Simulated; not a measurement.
# Ag2Sb4La2, PBE with spin-orbit coupling: a self-consistent calculation at fixed positions

Program: an electronic-structure code (development build), plane waves with its own PAW datasets. The cell is a crystal's, with a point defect. It was generated, and needn't be a real material.

## Input

Lengths are in Å, energies in eV and positions fractional. Keys for the starting density, mixing and convergence are left out.

```yaml
crystal:
  lattice:
    - [4.384539, 0.027152, -0.018461]
    - [0.027152, 4.304501, 0.003139]
    - [-0.045684, 0.007768, 10.600354]
  atoms:
    - { symbol: Ag, position: [0.743858, 0.250854, 0.998566] }
    - { symbol: Ag, position: [0.249233, 0.741029, 0.995703] }
    - { symbol: Sb, position: [0.257478, 0.240823, 0.765058] }
    - { symbol: La, position: [0.760641, 0.749333, 0.238051] }
    - { symbol: Sb, position: [0.258921, 0.243994, 0.322824] }
    - { symbol: Sb, position: [0.755287, 0.751674, 0.685346] }
    - { symbol: Sb, position: [0.739678, 0.250663, 0.505201] }
    - { symbol: La, position: [0.256917, 0.752433, 0.505505] }
kpoints:
  mp_grid: { grid: [4, 4, 2], shift: [0.5, 0.5, 0.0] }
magnetization:
  noncollinear: true
  spin_orbit: true
scf:
  occupations: { method: fermi_dirac }
hamiltonian:
  pseudopotentials: { kind: paw_fr }
  xc: pbe
basis:
  ecutwfc: 420
```

## Result

- Free energy: -53644.1268 eV per cell, -6705.5158 eV per atom (its zero depends on the PAW datasets)
- Energy extrapolated to zero smearing: -53644.0508 eV per cell
- Valence electrons: 120
- k-points at the start of the run: 16
- Spin: spinor wavefunctions, with every site's spin moment under 0.01 μB

Electrons near each atom are the smooth valence density's integral over a sphere (radii in Å: Ag 1.40, Sb 1.40, La 1.40). The spheres may overlap, only waves up to 11 Å⁻¹ are summed, and the values aren't ionic charges.

| Atom | Electrons |
|---|---|
| Ag 1 | 17.91 |
| Ag 2 | 17.91 |
| Sb 3 | 12.99 |
| La 4 | 8.26 |
| Sb 5 | 13.44 |
| Sb 6 | 13.26 |
| Sb 7 | 13.39 |
| La 8 | 8.65 |

Long-wave Fourier components of the smooth valence density, as the integral over the cell of the density times exp(-iG·r), in electrons:

| h k l | d, Å | Re | Im |
|---|---|---|---|
| 0 0 1 | 10.600 | 2.56 | 5.96 |
| 0 0 2 | 5.300 | 17.3 | 1.87 |
| 1 0 0 | 4.384 | -1.92 | -0.19 |
| 0 1 0 | 4.304 | 0.27 | -9.64 |
| 1 0 -1 | 4.064 | 3.50 | -4.76 |
| 1 0 1 | 4.039 | -2.33 | -4.88 |
| 0 1 1 | 3.990 | -4.37 | 5.00 |
| 0 1 -1 | 3.986 | 2.09 | 4.29 |
| 0 0 3 | 3.533 | 28.3 | -3.08 |
| 1 0 -2 | 3.392 | -19.2 | 9.64 |
| 1 0 2 | 3.364 | 16.9 | 8.16 |
| 0 1 2 | 3.344 | 14.7 | -0.52 |
| 0 1 -2 | 3.339 | -17.9 | -1.09 |
| 1 1 0 | 3.091 | 7.60 | 2.24 |

This state isn't known to be the ground state.
